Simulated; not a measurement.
# GeS4SrLi2, PBE: a self-consistent calculation at fixed positions

Program: an electronic-structure code (development build), plane waves with its own PAW datasets. The cell is strained, with displaced atoms. It was generated, and needn't be a real material.

## Input

Lengths are in Å, energies in eV and positions fractional. Keys for the starting density, mixing and convergence are left out.

```yaml
crystal:
  lattice:
    - [-3.294229, 3.368549, 4.020311]
    - [3.359457, -3.283843, 4.003871]
    - [3.288745, 3.27836, -3.948818]
  atoms:
    - { symbol: Ge, position: [0.505564, 0.498645, 0.01091] }
    - { symbol: S, position: [0.135924, 0.555408, 0.992812] }
    - { symbol: S, position: [0.452591, 0.45941, 0.586776] }
    - { symbol: S, position: [0.533656, 0.148974, 0.009442] }
    - { symbol: S, position: [0.844534, 0.832753, 0.385952] }
    - { symbol: Sr, position: [0.032746, 0.008674, 0.025626] }
    - { symbol: Li, position: [0.772825, 0.26373, 0.541991] }
    - { symbol: Li, position: [0.251359, 0.742789, 0.509039] }
kpoints:
  mp_grid: { grid: [4, 4, 4], shift: [0.0, 0.0, 0.0] }
magnetization:
  spin_polarized: false
scf:
  occupations: { method: fermi_dirac }
  lower_state_search: "off"
hamiltonian:
  pseudopotentials: { kind: paw }
  xc: pbe
basis:
  ecutwfc: 420
```

## Result

- Free energy: -11866.5188 eV per cell, -1483.3148 eV per atom (its zero depends on the PAW datasets)
- Energy extrapolated to zero smearing: -11866.5188 eV per cell
- Valence electrons: 54
- k-points at the start of the run: 36
- Spin: not polarised

Electrons near each atom are the smooth valence density's integral over a sphere (radii in Å: Ge 1.40, S 1.32, Sr 1.40, Li 1.40). The spheres may overlap, only waves up to 11 Å⁻¹ are summed, and the values aren't ionic charges.

| Atom | Electrons |
|---|---|
| Ge 1 | 13.27 |
| S 2 | 5.36 |
| S 3 | 5.33 |
| S 4 | 5.39 |
| S 5 | 5.42 |
| Sr 6 | 7.97 |
| Li 7 | 2.75 |
| Li 8 | 2.73 |

Long-wave Fourier components of the smooth valence density, as its integral over the cell times exp(-iG·r), in electrons:

| h k l | d, Å | Re | Im |
|---|---|---|---|
| 1 0 0 | 5.172 | -7.87 | -1.16 |
| 0 1 0 | 5.160 | -8.88 | 0.23 |
| 1 0 -1 | 5.078 | -7.60 | -1.36 |
| 0 1 -1 | 5.065 | -7.32 | -0.13 |
| 1 -1 0 | 4.704 | 15.4 | -2.23 |
| 0 0 1 | 4.695 | 15.5 | -1.82 |
| 1 1 -1 | 4.011 | 6.93 | -0.51 |
| 1 -1 -1 | 3.324 | 9.33 | 0.62 |
| 1 -1 1 | 3.323 | 8.11 | -4.48 |
| 1 1 0 | 3.091 | 17.0 | 7.36 |
| 2 0 -1 | 3.057 | 18.0 | -10.0 |
| 0 2 -1 | 3.047 | 17.5 | -8.12 |
| 1 1 -2 | 3.010 | 17.7 | 11.3 |
| 1 0 1 | 2.809 | -3.78 | -4.55 |

This state isn't known to be the ground state.
